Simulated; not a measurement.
# Zr4Cu2S8, LDA: a self-consistent calculation at fixed positions

Program: an electronic-structure code (development build), plane waves with its own PAW datasets. The cell is strained, with displaced atoms. It was generated, and needn't be a real material.

## Input

Lengths are in Å, energies in eV and positions fractional. Keys for the starting density, mixing and convergence are left out.

```yaml
crystal:
  lattice:
    - [-0.016418, 5.040736, 5.197394]
    - [5.33113, 0.031364, 5.149612]
    - [5.405128, 5.066952, -0.042633]
  atoms:
    - { symbol: Zr, position: [0.602847, 0.612027, 0.659234] }
    - { symbol: Zr, position: [0.12937, 0.65285, 0.598904] }
    - { symbol: Zr, position: [0.661611, 0.630263, 0.105036] }
    - { symbol: Zr, position: [0.633039, 0.103725, 0.631938] }
    - { symbol: Cu, position: [0.986896, 0.00795, 0.000527] }
    - { symbol: Cu, position: [0.294339, 0.159942, 0.363181] }
    - { symbol: S, position: [0.31804, 0.415803, 0.375823] }
    - { symbol: S, position: [0.38338, 0.858492, 0.880095] }
    - { symbol: S, position: [0.399553, 0.374126, 0.877194] }
    - { symbol: S, position: [0.870638, 0.367071, 0.849326] }
    - { symbol: S, position: [0.860137, 0.384153, 0.414039] }
    - { symbol: S, position: [0.875657, 0.844639, 0.875347] }
    - { symbol: S, position: [0.361898, 0.858207, 0.397839] }
    - { symbol: S, position: [0.876731, 0.903407, 0.372484] }
kpoints:
  mp_grid: { grid: [3, 3, 3], shift: [0.5, 0.0, 0.5] }
magnetization:
  spin_polarized: false
scf:
  occupations: { method: fermi_dirac, width: 0.1223 }
  lower_state_search: "off"
hamiltonian:
  pseudopotentials: { kind: paw }
  xc: lda
basis:
  ecutwfc: 420
```

## Result

- Free energy: -36393.5616 eV per cell, -2599.5401 eV per atom (its zero depends on the PAW datasets)
- Energy extrapolated to zero smearing: -36393.4199 eV per cell
- Valence electrons: 134
- k-points at the start of the run: 14
- Spin: not polarised

Electrons near each atom are the smooth valence density's integral over a sphere (radii in Å: Zr 1.40, Cu 1.40, S 1.32). The spheres may overlap, only waves up to 11 Å⁻¹ are summed, and the values aren't ionic charges.

| Atom | Electrons |
|---|---|
| Zr 1 | 10.37 |
| Zr 2 | 10.29 |
| Zr 3 | 10.14 |
| Zr 4 | 10.06 |
| Cu 5 | 18.76 |
| Cu 6 | 19.13 |
| S 7 | 5.53 |
| S 8 | 5.47 |
| S 9 | 5.41 |
| S 10 | 5.55 |
| S 11 | 5.38 |
| S 12 | 5.69 |
| S 13 | 5.93 |
| S 14 | 5.50 |

Long-wave Fourier components of the smooth valence density, as its integral over the cell times exp(-iG·r), in electrons:

| h k l | d, Å | Re | Im |
|---|---|---|---|
| 0 0 1 | 6.055 | -7.55 | 3.47 |
| 1 0 0 | 6.014 | 0.69 | -1.42 |
| 1 1 1 | 5.992 | 11.4 | 4.99 |
| 0 1 0 | 5.944 | 13.4 | 1.19 |
| 0 1 1 | 5.375 | -1.49 | 1.20 |
| 1 1 0 | 5.194 | 3.26 | -4.12 |
| 1 0 1 | 5.038 | 1.85 | 15.2 |
| 1 0 -1 | 3.768 | 30.2 | 15.7 |
| 1 2 1 | 3.704 | 31.2 | -7.45 |
| 1 1 2 | 3.696 | 22.0 | -11.7 |
| 1 -1 0 | 3.656 | 25.3 | -8.86 |
| 2 1 1 | 3.618 | 27.0 | -13.6 |
| 0 1 -1 | 3.614 | 19.6 | 14.9 |
| 0 1 2 | 3.236 | 33.9 | 17.3 |

This state isn't known to be the ground state.
